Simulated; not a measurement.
# O6Cu4Sr2, r2SCAN: a self-consistent calculation at fixed positions

Program: an electronic-structure code (development build), plane waves with its own PAW datasets. The cell matches entry 4124613 of the Crystallography Open Database, at 1.040 times its volume per atom.

## Input

Lengths are in Å, energies in eV and positions fractional. Keys for the starting density, mixing and convergence are left out.

```yaml
crystal:
  lattice:
    - [1.99163604, 5.8578812, 0.0]
    - [3.98327208, -11.7157624, 0.0]
    - [0.0, 0.0, -3.53877243]
  atoms:
    - { symbol: O, position: [0.5, 0.25, 0.0] }
    - { symbol: O, position: [0.5, 0.75, 0.0] }
    - { symbol: Cu, position: [0.3342, 0.3329, 0.0] }
    - { symbol: Cu, position: [0.3342, 0.8329, 0.0] }
    - { symbol: Cu, position: [0.6658, 0.1671, 0.0] }
    - { symbol: Cu, position: [0.6658, 0.6671, 0.0] }
    - { symbol: O, position: [0.1699, 0.41505, 0.0] }
    - { symbol: O, position: [0.1699, 0.91505, 0.0] }
    - { symbol: O, position: [0.8301, 0.08495, 0.0] }
    - { symbol: O, position: [0.8301, 0.58495, 0.0] }
    - { symbol: Sr, position: [0.0, 0.0, 0.5] }
    - { symbol: Sr, position: [0.0, 0.5, 0.5] }
kpoints:
  mp_grid: { grid: [5, 3, 5], shift: [0.0, 0.5, 0.0] }
magnetization:
  spin_polarized: true
scf:
  occupations: { method: fermi_dirac }
hamiltonian:
  pseudopotentials: { kind: paw }
  xc: r2scan
basis:
  ecutwfc: 500
```

## Result

- Free energy: -37049.4605 eV per cell, -3087.4550 eV per atom (its zero depends on the PAW datasets)
- Energy extrapolated to zero smearing: -37049.4587 eV per cell
- Valence electrons: 132
- k-points at the start of the run: 38 (the crystal's symmetry wasn't imposed)
- Spin: collinear
- Total spin moment of the cell: about 0.0 μB

Electrons near each atom are the smooth valence density's integral over a sphere (radii in Å: O 0.95, Cu 1.40, Sr 1.40). The spheres may overlap, only waves up to 11 Å⁻¹ are summed, and the values aren't ionic charges. The spin moments are the program's own, from other spheres that don't overlap.

| Atom | Electrons | Spin moment, μB |
|---|---|---|
| O 1 | 5.70 | 0.00 |
| O 2 | 5.70 | 0.00 |
| Cu 3 | 18.97 | 0.51 |
| Cu 4 | 18.97 | -0.51 |
| Cu 5 | 18.97 | -0.51 |
| Cu 6 | 18.97 | 0.51 |
| O 7 | 5.68 | 0.07 |
| O 8 | 5.68 | -0.07 |
| O 9 | 5.68 | -0.07 |
| O 10 | 5.68 | 0.07 |
| Sr 11 | 8.08 | 0.00 |
| Sr 12 | 8.08 | 0.00 |

Long-wave Fourier components of the smooth valence density, as its integral over the cell times exp(-iG·r), in electrons:

| h k l | d, Å | Re | Im |
|---|---|---|---|
| 1 -2 0 | 5.858 | -19.4 | 0.00 |
| 0 2 0 | 3.771 | -20.4 | 0.00 |
| 1 0 0 | 3.771 | -20.4 | 0.00 |
| 0 0 1 | 3.539 | 80.2 | 0.00 |
| 1 -2 1 | 3.029 | -38.3 | 0.00 |
| 1 -2 -1 | 3.029 | -38.3 | 0.00 |
| 2 -4 0 | 2.929 | -19.2 | 0.00 |
| 1 -4 0 | 2.789 | 38.5 | 0.00 |
| 2 -2 0 | 2.789 | 38.5 | 0.00 |
| 0 2 1 | 2.581 | -35.1 | 0.00 |
| 0 2 -1 | 2.581 | -35.1 | 0.00 |
| 1 0 1 | 2.581 | -35.1 | 0.00 |
| 1 0 -1 | 2.581 | -35.1 | 0.00 |
| 2 -4 1 | 2.256 | -30.9 | 0.00 |

This state isn't known to be the ground state.
